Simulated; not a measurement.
# Pd2Mn2, HSE06: a self-consistent calculation at fixed positions

Program: an electronic-structure code (development build), plane waves with its own PAW datasets. The cell is a known structure type with other elements put in, at an estimated volume. It was generated, and needn't be a real material.

## Input

Lengths are in Å, energies in eV and positions fractional. Keys for the starting density, mixing and convergence are left out.

```yaml
crystal:
  lattice:
    - [3.79648521, 0.0, 0.0]
    - [0.0, 3.79648521, 0.0]
    - [0.0, 0.0, 3.86623691]
  atoms:
    - { symbol: Pd, position: [0.0, 0.0, 0.0], spin: 1.0 }
    - { symbol: Pd, position: [0.5, 0.5, 0.0], spin: 1.0 }
    - { symbol: Mn, position: [0.0, 0.5, 0.5], spin: 4.5 }
    - { symbol: Mn, position: [0.5, 0.0, 0.5], spin: 4.5 }
kpoints:
  mp_grid: { grid: [3, 3, 3], shift: [0, 0, 0] }
magnetization:
  spin_polarized: true
scf:
  occupations: { method: fermi_dirac }
hamiltonian:
  pseudopotentials: { kind: paw }
  xc: hse06
basis:
  ecutwfc: 420
```

## Result

The hybrid ran on the mesh above. Its free energy and density were then corrected to a 5×5×5 mesh, by adding the change that a PBE run showed between the two meshes.

- Free energy: -21748.9234 eV per cell, -5437.2309 eV per atom (its zero depends on the PAW datasets)
- Valence electrons: 66
- Spin: collinear
- Total spin moment of the cell: about 0.0 μB

Electrons near each atom are the smooth valence density's integral over a sphere (radii in Å: Pd 1.40, Mn 1.40). The spheres may overlap, only waves up to 11 Å⁻¹ are summed, and the values aren't ionic charges. The spin moments are the program's own, from other spheres that don't overlap.

| Atom | Electrons | Spin moment, μB |
|---|---|---|
| Pd 1 | 17.62 | 0.00 |
| Pd 2 | 17.62 | 0.00 |
| Mn 3 | 14.35 | -4.21 |
| Mn 4 | 14.35 | 4.21 |

Long-wave Fourier components of the smooth valence density, as its integral over the cell times exp(-iG·r), in electrons:

| h k l | d, Å | Re | Im |
|---|---|---|---|
| 0 0 1 | 3.866 | 4.05 | 0.00 |
| 1 1 0 | 2.684 | 1.99 | 0.00 |
| 1 -1 0 | 2.684 | 1.99 | 0.00 |
| 1 1 1 | 2.205 | 33.3 | 0.00 |
| 1 1 -1 | 2.205 | 33.3 | 0.00 |
| 1 -1 1 | 2.205 | 33.3 | 0.00 |
| 1 -1 -1 | 2.205 | 33.3 | 0.00 |
| 0 0 2 | 1.933 | 28.5 | 0.00 |
| 0 2 0 | 1.898 | 27.8 | 0.00 |
| 2 0 0 | 1.898 | 27.8 | 0.00 |
| 0 2 1 | 1.704 | -1.38 | 0.00 |
| 0 2 -1 | 1.704 | -1.38 | 0.00 |
| 2 0 1 | 1.704 | -1.38 | 0.00 |
| 2 0 -1 | 1.704 | -1.38 | 0.00 |

This state isn't known to be the ground state.
